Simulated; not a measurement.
# S3PbNi, HSE06: a self-consistent calculation at fixed positions

Program: an electronic-structure code (development build), plane waves with its own PAW datasets. The cell is a known structure type with other elements put in, at an estimated volume. It was generated, and needn't be a real material.

## Input

Lengths are in Å, energies in eV and positions fractional. Keys for the starting density, mixing and convergence are left out.

```yaml
crystal:
  lattice:
    - [4.45722723, 0.0, 0.0]
    - [0.0, 4.45722723, 0.0]
    - [0.0, 0.0, 4.72085499]
  atoms:
    - { symbol: S, position: [0.5, 0.0, 0.613] }
    - { symbol: S, position: [0.0, 0.5, 0.613] }
    - { symbol: S, position: [0.5, 0.5, 0.1339] }
    - { symbol: Pb, position: [0.0, 0.0, 0.0] }
    - { symbol: Ni, position: [0.5, 0.5, 0.5281], spin: 2.0 }
kpoints:
  mp_grid: { grid: [4, 4, 4], shift: [0, 0, 0] }
magnetization:
  spin_polarized: true
scf:
  occupations: { method: fermi_dirac, width: 0.097 }
hamiltonian:
  pseudopotentials: { kind: paw }
  xc: hse06
basis:
  ecutwfc: 420
```

## Result

- Free energy: -20454.4800 eV per cell, -4090.8960 eV per atom (its zero depends on the PAW datasets)
- Energy extrapolated to zero smearing: -20454.4488 eV per cell
- Valence electrons: 50
- k-points at the start of the run: 18
- Spin: collinear
- Total spin moment of the cell: about 0.5 μB

Electrons near each atom are the smooth valence density's integral over a sphere (radii in Å: S 1.32, Pb 1.40, Ni 1.38). The spheres may overlap, only waves up to 11 Å⁻¹ are summed, and the values aren't ionic charges. The spin moments are the program's own, from other spheres that don't overlap.

| Atom | Electrons | Spin moment, μB |
|---|---|---|
| S 1 | 5.34 | -0.04 |
| S 2 | 5.34 | -0.04 |
| S 3 | 5.67 | -0.06 |
| Pb 4 | 11.80 | 0.00 |
| Ni 5 | 18.42 | 0.64 |

Long-wave Fourier components of the smooth valence density, as its integral over the cell times exp(-iG·r), in electrons:

| h k l | d, Å | Re | Im |
|---|---|---|---|
| 0 0 1 | 4.721 | -8.73 | 5.12 |
| 0 1 0 | 4.457 | -9.55 | 0.00 |
| 1 0 0 | 4.457 | -9.55 | 0.00 |
| 0 1 1 | 3.241 | 19.8 | -0.15 |
| 0 1 -1 | 3.241 | 19.8 | 0.15 |
| 1 0 1 | 3.241 | 19.8 | -0.15 |
| 1 0 -1 | 3.241 | 19.8 | 0.15 |
| 1 1 0 | 3.152 | 18.7 | 0.00 |
| 1 -1 0 | 3.152 | 18.7 | 0.00 |
| 1 1 1 | 2.621 | -1.74 | -1.98 |
| 1 1 -1 | 2.621 | -1.74 | 1.98 |
| 1 -1 1 | 2.621 | -1.74 | -1.98 |
| 1 -1 -1 | 2.621 | -1.74 | 1.98 |
| 0 0 2 | 2.360 | 17.0 | -8.64 |

This state isn't known to be the ground state.
